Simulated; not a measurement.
# NiGe3P4, revPBE with spin-orbit coupling: a self-consistent calculation at fixed positions

Program: an electronic-structure code (development build), plane waves with its own PAW datasets. The cell is a known structure type with other elements put in, then strained and with its atoms displaced. It was generated, and needn't be a real material.

## Input

Lengths are in Å, energies in eV and positions fractional. Keys for the starting density, mixing and convergence are left out.

```yaml
crystal:
  lattice:
    - [0.072982, 5.238968, 0.031249]
    - [5.184116, 0.072982, -0.004045]
    - [2.632606, 2.624634, -5.288257]
  atoms:
    - { symbol: Ni, position: [0.00905, 0.005534, 0.992703], spin: 2, spin_axis: [0.40726, 0.40603, -0.81809] }
    - { symbol: Ge, position: [0.49827, 0.495819, 0.000994] }
    - { symbol: P, position: [0.636331, 0.124265, 0.236877] }
    - { symbol: P, position: [0.869572, 0.879383, 0.767355] }
    - { symbol: P, position: [0.129946, 0.63335, 0.234425] }
    - { symbol: P, position: [0.363889, 0.371058, 0.761407] }
    - { symbol: Ge, position: [0.25474, 0.745174, 0.502298] }
    - { symbol: Ge, position: [0.752462, 0.257634, 0.500099] }
kpoints:
  mp_grid: { grid: [4, 4, 4], shift: [0.0, 0.0, 0.5] }
magnetization:
  noncollinear: true
  spin_orbit: true
scf:
  occupations: { method: gaussian, width: 0.1948 }
hamiltonian:
  pseudopotentials: { kind: paw_fr }
  xc: revpbe
total_charge: 2
basis:
  ecutwfc: 420
```

## Result

- Free energy: -21792.3287 eV per cell, -2724.0411 eV per atom (its zero depends on the PAW datasets)
- Energy extrapolated to zero smearing: -21792.2828 eV per cell
- Valence electrons: 78
- k-points at the start of the run: 64
- Spin: spinor wavefunctions, with every site's spin moment under 0.01 μB

Electrons near each atom are the smooth valence density's integral over a sphere (radii in Å: Ni 1.38, Ge 1.40, P 1.39). The spheres may overlap, only waves up to 11 Å⁻¹ are summed, and the values aren't ionic charges.

| Atom | Electrons |
|---|---|
| Ni 1 | 18.01 |
| Ge 2 | 13.37 |
| P 3 | 4.66 |
| P 4 | 4.64 |
| P 5 | 4.71 |
| P 6 | 4.78 |
| Ge 7 | 13.17 |
| Ge 8 | 13.17 |

Long-wave Fourier components of the smooth valence density, as its integral over the cell times exp(-iG·r), in electrons:

| h k l | d, Å | Re | Im |
|---|---|---|---|
| 0 0 1 | 5.302 | 5.48 | 0.86 |
| 1 0 0 | 4.718 | 4.21 | -1.02 |
| 1 0 1 | 4.674 | 4.85 | -0.20 |
| 0 1 1 | 4.660 | 5.29 | 0.03 |
| 0 1 0 | 4.653 | 3.56 | -0.84 |
| 1 1 1 | 3.736 | 4.20 | 0.77 |
| 1 -1 0 | 3.633 | 4.22 | 0.20 |
| 1 1 0 | 3.065 | 42.9 | 5.86 |
| 1 1 2 | 3.044 | 42.7 | -7.87 |
| 1 -1 -1 | 3.010 | 42.6 | -8.16 |
| 1 -1 1 | 2.984 | 42.2 | 6.65 |
| 1 0 -1 | 2.946 | 3.84 | -1.48 |
| 0 1 2 | 2.922 | 3.30 | 0.79 |
| 0 1 -1 | 2.918 | 4.65 | -1.29 |

This state isn't known to be the ground state.
